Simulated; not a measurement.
# MgI2, LDA: a self-consistent calculation at fixed positions

Program: an electronic-structure code (development build), plane waves with its own PAW datasets. The cell is a known structure type with other elements put in, at an estimated volume. It was generated, and needn't be a real material.

## Input

Lengths are in Å, energies in eV and positions fractional. Keys for the starting density, mixing and convergence are left out.

```yaml
crystal:
  lattice:
    - [4.265306, 0.0, 0.0]
    - [-2.132653, 3.693865, 0.0]
    - [-2.132653, 1.231288, 7.19248]
  atoms:
    - { symbol: Mg, position: [0.0, 0.0, 0.0] }
    - { symbol: I, position: [0.25, 0.75, 0.75] }
    - { symbol: I, position: [0.75, 0.25, 0.25] }
kpoints:
  mp_grid: { grid: [5, 5, 3], shift: [0.0, 0.0, 0.0] }
magnetization:
  spin_polarized: false
scf:
  occupations: { method: gaussian, width: 0.0829 }
  lower_state_search: "off"
hamiltonian:
  pseudopotentials: { kind: paw }
  xc: lda
basis:
  ecutwfc: 420
```

## Result

- Free energy: -16616.2602 eV per cell, -5538.7534 eV per atom (its zero depends on the PAW datasets)
- Energy extrapolated to zero smearing: -16616.2602 eV per cell
- Valence electrons: 44
- k-points at the start of the run: 24
- Spin: not polarised

Electrons near each atom are the smooth valence density's integral over a sphere (radii in Å: Mg 1.40, I 1.40). The spheres may overlap, only waves up to 11 Å⁻¹ are summed, and the values aren't ionic charges.

| Atom | Electrons |
|---|---|
| Mg 1 | 8.66 |
| I 2 | 15.08 |
| I 3 | 15.08 |

Long-wave Fourier components of the smooth valence density, as its integral over the cell times exp(-iG·r), in electrons:

| h k l | d, Å | Re | Im |
|---|---|---|---|
| 0 0 1 | 7.192 | 9.06 | 0.00 |
| 0 1 0 | 3.641 | 7.53 | 0.00 |
| 1 -1 -1 | 3.641 | 7.53 | 0.00 |
| 1 0 0 | 3.641 | 7.53 | 0.00 |
| 0 0 2 | 3.596 | -15.7 | 0.00 |
| 0 1 1 | 3.495 | -15.4 | 0.00 |
| 1 0 -1 | 3.495 | -15.4 | 0.00 |
| 1 -1 0 | 3.495 | -15.4 | 0.00 |
| 0 1 -1 | 3.048 | 27.5 | 0.00 |
| 1 0 1 | 3.048 | 27.5 | 0.00 |
| 1 -1 -2 | 3.048 | 27.5 | 0.00 |
| 0 1 2 | 2.806 | 6.71 | 0.00 |
| 1 -1 1 | 2.806 | 6.71 | 0.00 |
| 1 0 -2 | 2.806 | 6.71 | 0.00 |

This state isn't known to be the ground state.
